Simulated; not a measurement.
# NiO, PBE +U with spin-orbit coupling: a self-consistent calculation at fixed positions

Program: an electronic-structure code (development build), plane waves with its own PAW datasets. The cell is a known structure type with other elements put in, at an estimated volume. It was generated, and needn't be a real material.

## Input

Lengths are in Å, energies in eV and positions fractional. Keys for the starting density, mixing and convergence are left out.

```yaml
crystal:
  lattice:
    - [2.848839, 0.0, 0.0]
    - [0.0, 2.848839, 0.0]
    - [0.0, 0.0, 4.937987]
  atoms:
    - { symbol: Ni, position: [0.0, 0.0, 0.0], spin: 2, spin_axis: [1.0, 0.0, 0.0] }
    - { symbol: O, position: [0.5, 0.5, 0.5] }
kpoints:
  mp_grid: { grid: [6, 6, 4], shift: [0.0, 0.0, 0.0] }
magnetization:
  noncollinear: true
  spin_orbit: true
scf:
  occupations: { method: fermi_dirac }
hamiltonian:
  pseudopotentials: { kind: paw_fr }
  xc: pbe
  hubbard:
    sites: [{ species: Ni, l: d, u_eff: 3.62 }]
    projectors: all-electron-ortho-atomic
basis:
  ecutwfc: 420
```

## Result

- Free energy: -6400.2431 eV per cell, -3200.1215 eV per atom (its zero depends on the PAW datasets)
- Energy extrapolated to zero smearing: -6400.2190 eV per cell
- Valence electrons: 24
- k-points at the start of the run: 48
- Spin: spinor wavefunctions
- Total spin moment of the cell: about (-1.1, 0.0, 0.0) μB

Electrons near each atom are the smooth valence density's integral over a sphere (radii in Å: Ni 1.38, O 0.95). The spheres may overlap, only waves up to 11 Å⁻¹ are summed, and the values aren't ionic charges. The spin moments are the program's own, under a smooth weight round each atom that overlaps its neighbours', so an atom can show some of a neighbour's spin and they needn't add up to the total.

| Atom | Electrons | Spin moment (x, y, z), μB |
|---|---|---|
| Ni 1 | 16.67 | 0.10, 0.00, 0.00 |
| O 2 | 5.13 | -1.21, 0.00, 0.00 |

Eigenvalues of the Hubbard occupation matrices (spin and orbital together):

- Ni 1 3d: 0.01 0.96 0.96 0.97 0.98 0.99 0.99 0.99 0.99 1.00

Long-wave Fourier components of the smooth valence density, as its integral over the cell times exp(-iG·r), in electrons:

| h k l | d, Å | Re | Im |
|---|---|---|---|
| 0 0 1 | 4.938 | 10.5 | 0.00 |
| 0 1 0 | 2.849 | 9.04 | 0.00 |
| 1 0 0 | 2.849 | 9.01 | 0.00 |
| 0 0 2 | 2.469 | 16.0 | 0.00 |
| 0 1 1 | 2.468 | 15.9 | 0.00 |
| 0 1 -1 | 2.468 | 15.9 | 0.00 |
| 1 0 1 | 2.468 | 15.9 | 0.00 |
| 1 0 -1 | 2.468 | 15.9 | 0.00 |
| 1 1 0 | 2.014 | 13.6 | 0.00 |
| 1 -1 0 | 2.014 | 13.6 | 0.00 |
| 0 1 2 | 1.866 | 7.54 | 0.00 |
| 0 1 -2 | 1.866 | 7.54 | 0.00 |
| 1 0 2 | 1.866 | 7.53 | 0.00 |
| 1 0 -2 | 1.866 | 7.53 | 0.00 |

This state isn't known to be the ground state.
